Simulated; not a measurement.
# Na2O4Cu2, PBE +U: a self-consistent calculation at fixed positions

Program: an electronic-structure code (development build), plane waves with its own PAW datasets. The cell matches entry 1529687 of the Crystallography Open Database, at 1.000 times its volume per atom.

## Input

Lengths are in Å, energies in eV and positions fractional. Keys for the starting density, mixing and convergence are left out.

```yaml
crystal:
  lattice:
    - [6.29670896, 1.3735449, -5.24317793]
    - [3.17524144, -1.3735449, 0.0]
    - [0.05377393, 1.3735449, 5.24317793]
  atoms:
    - { symbol: Na, position: [0.0, 0.5, 0.5] }
    - { symbol: Na, position: [0.5, 0.5, 0.0] }
    - { symbol: O, position: [0.27805, 0.3334, 0.05535] }
    - { symbol: O, position: [0.77805, 0.3334, 0.55535] }
    - { symbol: O, position: [0.22195, 0.6666, 0.44465] }
    - { symbol: O, position: [0.72195, 0.6666, 0.94465] }
    - { symbol: Cu, position: [0.0, 0.0, 0.0] }
    - { symbol: Cu, position: [0.5, 0.0, 0.5] }
kpoints:
  mp_grid: { grid: [4, 7, 5], shift: [0.5, 0.0, 0.5] }
magnetization:
  spin_polarized: true
scf:
  occupations: { method: cold, width: 0.1048 }
hamiltonian:
  pseudopotentials: { kind: paw }
  xc: pbe
  hubbard:
    projectors: all-electron-ortho-atomic
    sites: [{ species: Cu, l: d, u_eff: 1.46 }]
basis:
  ecutwfc: 420
```

## Result

- Free energy: -18490.0569 eV per cell, -2311.2571 eV per atom (its zero depends on the PAW datasets)
- Energy extrapolated to zero smearing: -18490.0569 eV per cell
- Valence electrons: 80
- k-points at the start of the run: 70
- Spin: collinear, with every site's spin moment under 0.01 μB

Electrons near each atom are the smooth valence density's integral over a sphere (radii in Å: Na 1.40, O 0.95, Cu 1.40). The spheres may overlap, only waves up to 11 Å⁻¹ are summed, and the values aren't ionic charges.

| Atom | Electrons |
|---|---|
| Na 1 | 8.45 |
| Na 2 | 8.45 |
| O 3 | 5.64 |
| O 4 | 5.64 |
| O 5 | 5.64 |
| O 6 | 5.64 |
| Cu 7 | 19.81 |
| Cu 8 | 19.81 |

Long-wave Fourier components of the smooth valence density, as its integral over the cell times exp(-iG·r), in electrons:

| h k l | d, Å | Re | Im |
|---|---|---|---|
| 1 0 -1 | 5.243 | 22.1 | 0.00 |
| 2 1 0 | 3.175 | 29.9 | 0.00 |
| 1 1 1 | 2.728 | 31.9 | 0.00 |
| 3 1 -1 | 2.704 | 52.5 | 0.00 |
| 2 0 -2 | 2.622 | 24.2 | 0.00 |
| 1 0 1 | 2.454 | 6.23 | 0.00 |
| 0 1 0 | 2.454 | 6.23 | 0.00 |
| 2 0 0 | 2.449 | 23.8 | 0.00 |
| 1 1 -1 | 2.449 | 23.8 | 0.00 |
| 0 0 2 | 2.049 | 43.7 | 0.00 |
| 1 -1 -1 | 2.049 | 43.7 | 0.00 |
| 3 0 -1 | 2.041 | 14.5 | 0.00 |
| 2 1 -2 | 2.041 | 14.5 | 0.00 |
| 0 1 2 | 2.032 | 0.75 | 0.00 |

This state isn't known to be the ground state.
